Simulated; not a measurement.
# Eu3OsO, r2SCAN: a self-consistent calculation at fixed positions

Program: an electronic-structure code (development build), plane waves with its own PAW datasets. The cell is a known structure type with other elements put in, at an estimated volume. It was generated, and needn't be a real material.

## Input

Lengths are in Å, energies in eV and positions fractional. Keys for the starting density, mixing and convergence are left out.

```yaml
crystal:
  lattice:
    - [4.873141, 0.0, 0.0]
    - [0.0, 4.873141, 0.0]
    - [0.0, 0.0, 4.873141]
  atoms:
    - { symbol: Eu, position: [0.5, 0.0, 0.0] }
    - { symbol: Eu, position: [0.0, 0.5, 0.0] }
    - { symbol: Eu, position: [0.0, 0.0, 0.5] }
    - { symbol: Os, position: [0.5, 0.5, 0.5] }
    - { symbol: O, position: [0.0, 0.0, 0.0] }
kpoints:
  mp_grid: { grid: [4, 4, 4], shift: [0.0, 0.0, 0.0] }
magnetization:
  spin_polarized: false
scf:
  occupations: { method: fermi_dirac }
  lower_state_search: standard
hamiltonian:
  pseudopotentials: { kind: paw }
  xc: r2scan
basis:
  ecutwfc: 500
```

## Result

- Free energy: -38287.0499 eV per cell, -7657.4100 eV per atom (its zero depends on the PAW datasets)
- Energy extrapolated to zero smearing: -38286.8674 eV per cell
- Valence electrons: 73
- k-points at the start of the run: 36 (the crystal's symmetry wasn't imposed)
- Spin: not polarised

Electrons near each atom are the smooth valence density's integral over a sphere (radii in Å: Eu 1.40, Os 1.40, O 0.95). The spheres may overlap, only waves up to 11 Å⁻¹ are summed, and the values aren't ionic charges.

| Atom | Electrons |
|---|---|
| Eu 1 | 14.77 |
| Eu 2 | 14.77 |
| Eu 3 | 14.77 |
| Os 4 | 14.47 |
| O 5 | 5.74 |

Long-wave Fourier components of the smooth valence density, as its integral over the cell times exp(-iG·r), in electrons:

| h k l | d, Å | Re | Im |
|---|---|---|---|
| 0 0 1 | 4.873 | 5.60 | 0.00 |
| 0 1 0 | 4.873 | 5.60 | 0.00 |
| 1 0 0 | 4.873 | 5.60 | 0.00 |
| 0 1 1 | 3.446 | 4.41 | 0.00 |
| 0 1 -1 | 3.446 | 4.44 | 0.00 |
| 1 0 1 | 3.446 | 4.41 | 0.00 |
| 1 0 -1 | 3.446 | 4.44 | 0.00 |
| 1 1 0 | 3.446 | 4.41 | 0.00 |
| 1 -1 0 | 3.446 | 4.44 | 0.00 |
| 1 1 1 | 2.813 | -31.1 | 0.00 |
| 1 1 -1 | 2.813 | -31.1 | 0.00 |
| 1 -1 1 | 2.813 | -31.1 | 0.00 |
| 1 -1 -1 | 2.813 | -31.1 | 0.00 |
| 0 0 2 | 2.437 | 34.2 | 0.00 |

This state isn't known to be the ground state.
